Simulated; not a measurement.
# La2Sn2Cd2, a composed functional: a self-consistent calculation at fixed positions

Program: an electronic-structure code (development build), plane waves with its own PAW datasets. The cell is a known structure type with other elements put in, at an estimated volume, with no exact symmetry. It was generated, and needn't be a real material.

## Input

Lengths are in Å, energies in eV and positions fractional. Keys for the starting density, mixing and convergence are left out.

```yaml
crystal:
  lattice:
    - [-0.00390685, 4.59325211, 0.00474446]
    - [4.59527334, -0.00390685, -0.00246796]
    - [2.2999032, 2.28656028, -7.85241165]
  atoms:
    - { symbol: La, position: [0.95395, 0.919975, 0.042175] }
    - { symbol: La, position: [0.744909, 0.281334, 0.478579] }
    - { symbol: Sn, position: [0.418386, 0.348535, 0.205431] }
    - { symbol: Sn, position: [0.146946, 0.672499, 0.676351] }
    - { symbol: Cd, position: [0.571548, 0.645642, 0.86227] }
    - { symbol: Cd, position: [0.332373, 0.789094, 0.339684] }
kpoints:
  mp_grid: { grid: [4, 4, 3], shift: [0.0, 0.0, 0.5] }
magnetization:
  spin_polarized: false
scf:
  occupations: { method: fermi_dirac }
  lower_state_search: "off"
hamiltonian:
  pseudopotentials: { kind: paw }
  xc: { exchange: rpbe, correlation: vwn5 }
basis:
  ecutwfc: 420
```

## Result

- Free energy: -41467.1853 eV per cell, -6911.1975 eV per atom (its zero depends on the PAW datasets)
- Energy extrapolated to zero smearing: -41467.1162 eV per cell
- Valence electrons: 90
- k-points at the start of the run: 26
- Spin: not polarised

Electrons near each atom are the smooth valence density's integral over a sphere (radii in Å: La 1.40, Sn 1.40, Cd 1.40). The spheres may overlap, only waves up to 11 Å⁻¹ are summed, and the values aren't ionic charges.

| Atom | Electrons |
|---|---|
| La 1 | 8.24 |
| La 2 | 8.25 |
| Sn 3 | 12.65 |
| Sn 4 | 12.43 |
| Cd 5 | 18.96 |
| Cd 6 | 19.19 |

Long-wave Fourier components of the smooth valence density, as its integral over the cell times exp(-iG·r), in electrons:

| h k l | d, Å | Re | Im |
|---|---|---|---|
| 0 0 1 | 7.854 | -0.29 | -6.09 |
| 0 1 1 | 4.412 | -14.6 | -8.02 |
| 1 0 0 | 4.411 | -19.6 | -12.4 |
| 0 1 0 | 4.409 | -12.7 | 26.4 |
| 1 0 1 | 4.406 | -17.9 | 18.6 |
| 0 0 2 | 3.927 | -13.2 | 14.9 |
| 1 0 -1 | 3.456 | 7.61 | 1.95 |
| 0 1 2 | 3.455 | -9.64 | -10.9 |
| 0 1 -1 | 3.452 | 9.18 | 10.9 |
| 1 0 2 | 3.449 | 8.88 | -3.61 |
| 1 -1 0 | 3.251 | -1.65 | 3.09 |
| 1 1 1 | 3.246 | -2.04 | -6.56 |
| 1 -1 -1 | 3.006 | 32.1 | -3.58 |
| 1 -1 1 | 3.002 | 23.9 | 6.95 |

This state isn't known to be the ground state.
